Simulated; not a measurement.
# Sn2Rb4I12, a composed functional: a self-consistent calculation at fixed positions

Program: an electronic-structure code (development build), plane waves with its own PAW datasets. The cell is a crystal's, with a point defect. It was generated, and needn't be a real material.

## Input

Lengths are in Å, energies in eV and positions fractional. Keys for the starting density, mixing and convergence are left out.

```yaml
crystal:
  lattice:
    - [-5.687818, 11.406635, 5.645659]
    - [5.711572, -0.012487, 5.694388]
    - [5.673631, 5.683498, 0.025453]
  atoms:
    - { symbol: Sn, position: [0.021753, 0.997794, 0.011952] }
    - { symbol: Sn, position: [0.507845, 0.492518, 0.996425] }
    - { symbol: Rb, position: [0.118422, 0.370475, 0.269278] }
    - { symbol: I, position: [0.620713, 0.892924, 0.243003] }
    - { symbol: Rb, position: [0.366101, 0.129184, 0.74849] }
    - { symbol: Rb, position: [0.86258, 0.621491, 0.769528] }
    - { symbol: I, position: [0.372432, 0.629337, 0.234797] }
    - { symbol: I, position: [0.876444, 0.111739, 0.232419] }
    - { symbol: I, position: [0.114742, 0.871584, 0.255117] }
    - { symbol: I, position: [0.634044, 0.389235, 0.218951] }
    - { symbol: I, position: [0.117526, 0.895099, 0.734967] }
    - { symbol: I, position: [0.618832, 0.357475, 0.779121] }
    - { symbol: I, position: [0.377696, 0.60676, 0.742706] }
    - { symbol: I, position: [0.881519, 0.133834, 0.75148] }
    - { symbol: Rb, position: [0.137693, 0.402421, 0.728826] }
    - { symbol: I, position: [0.635609, 0.878781, 0.749347] }
    - { symbol: I, position: [0.37819, 0.115564, 0.243087] }
    - { symbol: I, position: [0.865048, 0.638071, 0.244166] }
kpoints:
  mp_grid: { grid: [2, 3, 3], shift: [0.0, 0.5, 0.5] }
magnetization:
  spin_polarized: false
scf:
  occupations: { method: fermi_dirac }
  lower_state_search: "off"
hamiltonian:
  pseudopotentials: { kind: paw }
  xc:
    exchange: { pbe: { weight: 1.0, kappa: 0.76, mu: 0.2279 } }
    correlation: lda
basis:
  ecutwfc: 420
```

## Result

- Free energy: -116401.2588 eV per cell, -6466.7366 eV per atom (its zero depends on the PAW datasets)
- Energy extrapolated to zero smearing: -116401.0912 eV per cell
- Valence electrons: 268
- k-points at the start of the run: 10
- Spin: not polarised

Electrons near each atom are the smooth valence density's integral over a sphere (radii in Å: Sn 1.40, Rb 1.40, I 1.40). The spheres may overlap, only waves up to 11 Å⁻¹ are summed, and the values aren't ionic charges.

| Atom | Electrons |
|---|---|
| Sn 1 | 12.46 |
| Sn 2 | 12.23 |
| Rb 3 | 7.43 |
| I 4 | 14.98 |
| Rb 5 | 7.43 |
| Rb 6 | 7.44 |
| I 7 | 15.14 |
| I 8 | 15.15 |
| I 9 | 15.29 |
| I 10 | 15.15 |
| I 11 | 15.19 |
| I 12 | 15.16 |
| I 13 | 15.15 |
| I 14 | 15.13 |
| Rb 15 | 7.49 |
| I 16 | 15.09 |
| I 17 | 15.15 |
| I 18 | 15.12 |

Long-wave Fourier components of the smooth valence density, as the integral over the cell of the density times exp(-iG·r), in electrons:

| h k l | d, Å | Re | Im |
|---|---|---|---|
| 1 0 0 | 13.109 | -10.4 | 12.6 |
| 0 1 1 | 6.865 | 3.38 | -8.03 |
| 0 1 0 | 6.861 | 14.0 | 9.28 |
| 1 0 1 | 6.852 | -4.53 | 6.23 |
| 1 -1 0 | 6.592 | 29.0 | -2.71 |
| 1 1 1 | 6.573 | 26.7 | 14.0 |
| 2 0 0 | 6.555 | 23.1 | -3.78 |
| 0 0 1 | 6.534 | 31.2 | -16.2 |
| 2 0 1 | 5.697 | 37.0 | -3.76 |
| 1 -1 -1 | 5.686 | 38.2 | -10.0 |
| 1 1 0 | 5.669 | 53.4 | 2.07 |
| 2 -1 0 | 5.240 | -3.22 | -12.1 |
| 2 1 1 | 5.219 | 3.88 | -1.26 |
| 1 0 -1 | 5.186 | -6.61 | 7.94 |

This state isn't known to be the ground state.
